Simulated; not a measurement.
# Pd2Zr2, r2SCAN: a self-consistent calculation at fixed positions

Program: an electronic-structure code (development build), plane waves with its own PAW datasets. The cell is a known structure type with other elements put in, at an estimated volume. It was generated, and needn't be a real material.

## Input

Lengths are in Å, energies in eV and positions fractional. Keys for the starting density, mixing and convergence are left out.

```yaml
crystal:
  lattice:
    - [3.265739, 0.0, 0.0]
    - [0.0, 3.265739, 0.0]
    - [0.0, 0.0, 6.217899]
  atoms:
    - { symbol: Pd, position: [0.0, 0.5, 0.105] }
    - { symbol: Pd, position: [0.5, 0.0, 0.895] }
    - { symbol: Zr, position: [0.0, 0.5, 0.645] }
    - { symbol: Zr, position: [0.5, 0.0, 0.355] }
kpoints:
  mp_grid: { grid: [6, 6, 3], shift: [0.0, 0.0, 0.5] }
magnetization:
  spin_polarized: false
scf:
  occupations: { method: gaussian, width: 0.0337 }
  lower_state_search: "off"
hamiltonian:
  pseudopotentials: { kind: paw }
  xc: r2scan
basis:
  ecutwfc: 500
```

## Result

- Free energy: -22363.2148 eV per cell, -5590.8037 eV per atom (its zero depends on the PAW datasets)
- Energy extrapolated to zero smearing: -22363.2135 eV per cell
- Valence electrons: 60
- k-points at the start of the run: 20
- Spin: not polarised

Electrons near each atom are the smooth valence density's integral over a sphere (radii in Å: Pd 1.40, Zr 1.40). The spheres may overlap, only waves up to 11 Å⁻¹ are summed, and the values aren't ionic charges.

| Atom | Electrons |
|---|---|
| Pd 1 | 17.61 |
| Pd 2 | 17.61 |
| Zr 3 | 10.27 |
| Zr 4 | 10.27 |

Long-wave Fourier components of the smooth valence density, as the integral over the cell of the density times exp(-iG·r), in electrons:

| h k l | d, Å | Re | Im |
|---|---|---|---|
| 0 0 1 | 6.218 | 13.3 | 0.00 |
| 0 0 2 | 3.109 | 2.90 | 0.00 |
| 0 1 1 | 2.891 | 0.00 | 4.99 |
| 0 1 -1 | 2.891 | 0.00 | -4.99 |
| 1 0 1 | 2.891 | 0.00 | -4.99 |
| 1 0 -1 | 2.891 | 0.00 | 4.99 |
| 1 1 0 | 2.309 | -26.1 | 0.00 |
| 1 -1 0 | 2.309 | -26.1 | 0.00 |
| 0 1 2 | 2.252 | 0.00 | 24.5 |
| 0 1 -2 | 2.252 | 0.00 | -24.5 |
| 1 0 2 | 2.252 | 0.00 | -24.5 |
| 1 0 -2 | 2.252 | 0.00 | 24.5 |
| 1 1 1 | 2.165 | -8.66 | 0.00 |
| 1 1 -1 | 2.165 | -8.66 | 0.00 |

This state isn't known to be the ground state.
